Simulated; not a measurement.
# Ni2B2F6, a composed functional: a self-consistent calculation at fixed positions

Program: an electronic-structure code (development build), plane waves with its own PAW datasets. The cell is a known structure type with other elements put in, at an estimated volume. It was generated, and needn't be a real material.

## Input

Lengths are in Å, energies in eV and positions fractional. Keys for the starting density, mixing and convergence are left out.

```yaml
crystal:
  lattice:
    - [4.935603, 0.0, 0.0]
    - [-2.467801, 4.274358, 0.0]
    - [-2.467801, 1.424782, 5.256641]
  atoms:
    - { symbol: Ni, position: [0.0, 0.0, 0.0] }
    - { symbol: Ni, position: [0.5, 0.5, 0.5] }
    - { symbol: B, position: [0.25, 0.75, 0.75] }
    - { symbol: B, position: [0.75, 0.25, 0.25] }
    - { symbol: F, position: [0.9701, 0.4701, 0.75] }
    - { symbol: F, position: [0.5299, 0.75, 0.75] }
    - { symbol: F, position: [0.25, 0.0299, 0.75] }
    - { symbol: F, position: [0.0299, 0.5299, 0.25] }
    - { symbol: F, position: [0.4701, 0.25, 0.25] }
    - { symbol: F, position: [0.75, 0.9701, 0.25] }
kpoints:
  mp_grid: { grid: [4, 4, 4], shift: [0.0, 0.0, 0.0] }
magnetization:
  spin_polarized: false
scf:
  occupations: { method: fermi_dirac }
  lower_state_search: "off"
hamiltonian:
  pseudopotentials: { kind: paw }
  xc:
    exchange: { pbe: { weight: 1.0, kappa: 1.122, mu: 0.2404 } }
    correlation: pbesol
basis:
  ecutwfc: 420
```

## Result

- Free energy: -16901.3777 eV per cell, -1690.1378 eV per atom (its zero depends on the PAW datasets)
- Energy extrapolated to zero smearing: -16901.2635 eV per cell
- Valence electrons: 84
- k-points at the start of the run: 13
- Spin: not polarised

Electrons near each atom are the smooth valence density's integral over a sphere (radii in Å: Ni 1.38, B 1.15, F 0.96). The spheres may overlap, only waves up to 11 Å⁻¹ are summed, and the values aren't ionic charges.

| Atom | Electrons |
|---|---|
| Ni 1 | 17.32 |
| Ni 2 | 17.32 |
| B 3 | 5.25 |
| B 4 | 5.25 |
| F 5 | 6.83 |
| F 6 | 6.83 |
| F 7 | 6.83 |
| F 8 | 6.83 |
| F 9 | 6.83 |
| F 10 | 6.83 |

Long-wave Fourier components of the smooth valence density, as its integral over the cell times exp(-iG·r), in electrons:

| h k l | d, Å | Re | Im |
|---|---|---|---|
| 1 0 -1 | 3.758 | 19.5 | 0.00 |
| 1 -1 0 | 3.758 | 19.5 | 0.00 |
| 0 1 1 | 3.758 | 19.5 | 0.00 |
| 1 0 1 | 2.898 | 35.8 | 0.00 |
| 0 1 -1 | 2.898 | 35.8 | 0.00 |
| 1 -1 -2 | 2.898 | 35.8 | 0.00 |
| 0 0 2 | 2.628 | -5.97 | 0.00 |
| 1 1 0 | 2.468 | 13.8 | 0.00 |
| 2 -1 -1 | 2.468 | 13.8 | 0.00 |
| 1 -2 -1 | 2.468 | 13.8 | 0.00 |
| 1 1 -1 | 2.234 | -20.6 | 0.00 |
| 2 -1 0 | 2.234 | -20.6 | 0.00 |
| 2 -1 -2 | 2.234 | 20.6 | 0.00 |
| 1 1 1 | 2.234 | 20.6 | 0.00 |

This state isn't known to be the ground state.
